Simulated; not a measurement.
# PLiSe4Zn, r2SCAN: a self-consistent calculation at fixed positions

Program: an electronic-structure code (development build), plane waves with its own PAW datasets. The cell is a known structure type with other elements put in, then strained and with its atoms displaced. It was generated, and needn't be a real material.

## Input

Lengths are in Å, energies in eV and positions fractional. Keys for the starting density, mixing and convergence are left out.

```yaml
crystal:
  lattice:
    - [-0.123958, 5.981286, -0.033411]
    - [6.210894, -0.123958, -0.032682]
    - [3.068854, 2.954616, -4.713825]
  atoms:
    - { symbol: P, position: [0.764483, 0.253289, 0.492247] }
    - { symbol: Li, position: [0.490123, 0.497557, 0.000128] }
    - { symbol: Se, position: [0.424127, 0.928294, 0.707376] }
    - { symbol: Se, position: [0.07634, 0.122948, 0.28338] }
    - { symbol: Se, position: [0.855996, 0.378744, 0.730885] }
    - { symbol: Se, position: [0.613399, 0.601162, 0.295678] }
    - { symbol: Zn, position: [0.009071, 0.986336, 0.012504] }
kpoints:
  mp_grid: { grid: [4, 4, 4], shift: [0.0, 0.5, 0.5] }
magnetization:
  spin_polarized: false
scf:
  occupations: { method: methfessel_paxton, width: 0.0652 }
  lower_state_search: "off"
hamiltonian:
  pseudopotentials: { kind: paw }
  xc: r2scan
basis:
  ecutwfc: 500
```

## Result

- Free energy: -26206.2356 eV per cell, -3743.7479 eV per atom (its zero depends on the PAW datasets)
- Energy extrapolated to zero smearing: -26206.2356 eV per cell
- Valence electrons: 84
- k-points at the start of the run: 32
- Spin: not polarised

Electrons near each atom are the smooth valence density's integral over a sphere (radii in Å: P 1.39, Li 1.40, Se 1.40, Zn 1.40). The spheres may overlap, only waves up to 11 Å⁻¹ are summed, and the values aren't ionic charges.

| Atom | Electrons |
|---|---|
| P 1 | 4.98 |
| Li 2 | 2.78 |
| Se 3 | 15.21 |
| Se 4 | 15.17 |
| Se 5 | 15.05 |
| Se 6 | 15.01 |
| Zn 7 | 11.18 |

Long-wave Fourier components of the smooth valence density, as its integral over the cell times exp(-iG·r), in electrons:

| h k l | d, Å | Re | Im |
|---|---|---|---|
| 0 1 1 | 5.199 | 9.02 | 5.70 |
| 0 1 0 | 5.147 | 9.06 | -7.45 |
| 1 0 1 | 5.064 | 8.09 | -10.9 |
| 1 0 0 | 5.012 | 6.23 | 9.69 |
| 0 0 1 | 4.680 | -2.60 | -0.64 |
| 1 -1 0 | 4.396 | 8.71 | -0.52 |
| 1 1 1 | 4.220 | 8.09 | -2.67 |
| 1 -1 1 | 3.205 | 15.4 | -45.6 |
| 1 -1 -1 | 3.203 | 7.09 | 42.7 |
| 1 1 2 | 3.159 | 14.7 | 42.5 |
| 1 1 0 | 3.110 | 12.4 | -41.1 |
| 0 2 1 | 3.103 | -31.4 | 6.33 |
| 2 0 1 | 2.989 | -29.4 | -4.37 |
| 0 1 2 | 2.800 | 6.10 | -1.70 |

This state isn't known to be the ground state.
